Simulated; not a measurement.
# MnF3Sn, PBE0: a self-consistent calculation at fixed positions

Program: an electronic-structure code (development build), plane waves with its own PAW datasets. The cell is a known structure type with other elements put in, then strained and with its atoms displaced. It was generated, and needn't be a real material.

## Input

Lengths are in Å, energies in eV and positions fractional. Keys for the starting density, mixing and convergence are left out.

```yaml
crystal:
  lattice:
    - [4.462379, 0.020507, -0.097274]
    - [0.020507, 4.507761, 0.016086]
    - [-0.097274, 0.016086, 4.504311]
  atoms:
    - { symbol: Mn, position: [0.000348, 0.996042, 0.002669], spin: 4.5 }
    - { symbol: F, position: [0.997665, 0.504054, 0.483534] }
    - { symbol: F, position: [0.500694, 0.99417, 0.497193] }
    - { symbol: F, position: [0.484318, 0.506593, 0.996103] }
    - { symbol: Sn, position: [0.489288, 0.503955, 0.497812] }
kpoints:
  mp_grid: { grid: [4, 4, 4], shift: [0, 0, 0] }
magnetization:
  spin_polarized: true
scf:
  occupations: { method: fermi_dirac }
hamiltonian:
  pseudopotentials: { kind: paw }
  xc: pbe0
basis:
  ecutwfc: 420
```

## Result

- Free energy: -12349.5044 eV per cell, -2469.9009 eV per atom (its zero depends on the PAW datasets)
- Energy extrapolated to zero smearing: -12349.5020 eV per cell
- Valence electrons: 50
- k-points at the start of the run: 36
- Spin: collinear
- Total spin moment of the cell: about 6.0 μB

Electrons near each atom are the smooth valence density's integral over a sphere (radii in Å: Mn 1.40, F 0.96, Sn 1.40). The spheres may overlap, only waves up to 11 Å⁻¹ are summed, and the values aren't ionic charges. The spin moments are the program's own, from other spheres that don't overlap.

| Atom | Electrons | Spin moment, μB |
|---|---|---|
| Mn 1 | 13.40 | 5.28 |
| F 2 | 6.74 | 0.05 |
| F 3 | 6.73 | 0.05 |
| F 4 | 6.73 | 0.05 |
| Sn 5 | 12.13 | 0.02 |

Long-wave Fourier components of the smooth valence density, as its integral over the cell times exp(-iG·r), in electrons:

| h k l | d, Å | Re | Im |
|---|---|---|---|
| 0 1 0 | 4.508 | -4.70 | 1.20 |
| 0 0 1 | 4.501 | -4.67 | -0.95 |
| 1 0 0 | 4.459 | -4.63 | -1.21 |
| 1 0 -1 | 3.239 | 13.5 | 0.56 |
| 0 1 1 | 3.197 | 13.4 | 0.24 |
| 1 1 0 | 3.185 | 13.4 | 0.81 |
| 0 1 -1 | 3.173 | 13.3 | -0.34 |
| 1 -1 0 | 3.155 | 13.2 | 1.27 |
| 1 0 1 | 3.101 | 13.2 | -0.81 |
| 1 1 -1 | 2.632 | 17.5 | -0.19 |
| 1 -1 -1 | 2.628 | 17.5 | -0.68 |
| 1 1 1 | 2.569 | 17.3 | 0.78 |
| 1 -1 1 | 2.541 | 17.1 | 0.29 |
| 0 2 0 | 2.254 | 28.1 | -0.13 |

This state isn't known to be the ground state.
